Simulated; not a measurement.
# Ni4As4, r2SCAN: a self-consistent calculation at fixed positions

Program: an electronic-structure code (development build), plane waves with its own PAW datasets. The cell is a known structure type with other elements put in, then strained and with its atoms displaced. It was generated, and needn't be a real material.

## Input

Lengths are in Å, energies in eV and positions fractional. Keys for the starting density, mixing and convergence are left out.

```yaml
crystal:
  lattice:
    - [5.236875, -0.00566, -0.001499]
    - [-0.006283, 5.879046, -0.01549]
    - [-0.000989, -0.009209, 3.493269]
  atoms:
    - { symbol: Ni, position: [0.007617, 0.200816, 0.238578] }
    - { symbol: Ni, position: [0.996427, 0.792017, 0.743231] }
    - { symbol: Ni, position: [0.490073, 0.692711, 0.754411] }
    - { symbol: Ni, position: [0.494691, 0.299484, 0.253741] }
    - { symbol: As, position: [0.209455, 0.590511, 0.251203] }
    - { symbol: As, position: [0.804768, 0.412087, 0.757139] }
    - { symbol: As, position: [0.303812, 0.083024, 0.751205] }
    - { symbol: As, position: [0.699367, 0.921443, 0.242731] }
kpoints:
  mp_grid: { grid: [4, 3, 5], shift: [0.5, 0.0, 0.0] }
magnetization:
  spin_polarized: false
scf:
  occupations: { method: fermi_dirac, width: 0.0205 }
  lower_state_search: "off"
hamiltonian:
  pseudopotentials: { kind: paw }
  xc: r2scan
basis:
  ecutwfc: 500
```

## Result

- Free energy: -42841.1514 eV per cell, -5355.1439 eV per atom (its zero depends on the PAW datasets)
- Energy extrapolated to zero smearing: -42841.1467 eV per cell
- Valence electrons: 132
- k-points at the start of the run: 30
- Spin: not polarised

Electrons near each atom are the smooth valence density's integral over a sphere (radii in Å: Ni 1.38, As 1.40). The spheres may overlap, only waves up to 11 Å⁻¹ are summed, and the values aren't ionic charges.

| Atom | Electrons |
|---|---|
| Ni 1 | 18.08 |
| Ni 2 | 18.06 |
| Ni 3 | 18.08 |
| Ni 4 | 18.11 |
| As 5 | 14.43 |
| As 6 | 14.34 |
| As 7 | 14.37 |
| As 8 | 14.33 |

Long-wave Fourier components of the smooth valence density, as the integral over the cell of the density times exp(-iG·r), in electrons:

| h k l | d, Å | Re | Im |
|---|---|---|---|
| 0 1 0 | 5.879 | -0.84 | -0.20 |
| 1 0 0 | 5.237 | -0.69 | -2.23 |
| 1 -1 0 | 3.915 | 5.70 | 0.55 |
| 1 1 0 | 3.906 | 6.66 | 0.93 |
| 0 0 1 | 3.493 | 1.49 | 0.02 |
| 0 1 -1 | 3.010 | 31.8 | 0.49 |
| 0 1 1 | 2.996 | -31.2 | -2.36 |
| 0 2 0 | 2.939 | -24.8 | -2.51 |
| 1 0 -1 | 2.907 | 1.01 | 0.07 |
| 1 0 1 | 2.905 | -0.40 | 1.47 |
| 2 0 0 | 2.618 | 21.2 | 3.45 |
| 1 -1 1 | 2.610 | 29.7 | 0.28 |
| 1 1 -1 | 2.609 | -29.1 | -2.52 |
| 1 -1 -1 | 2.602 | -29.6 | 3.80 |

This state isn't known to be the ground state. Spin polarisation was switched off, and a magnetic state may lie much lower.
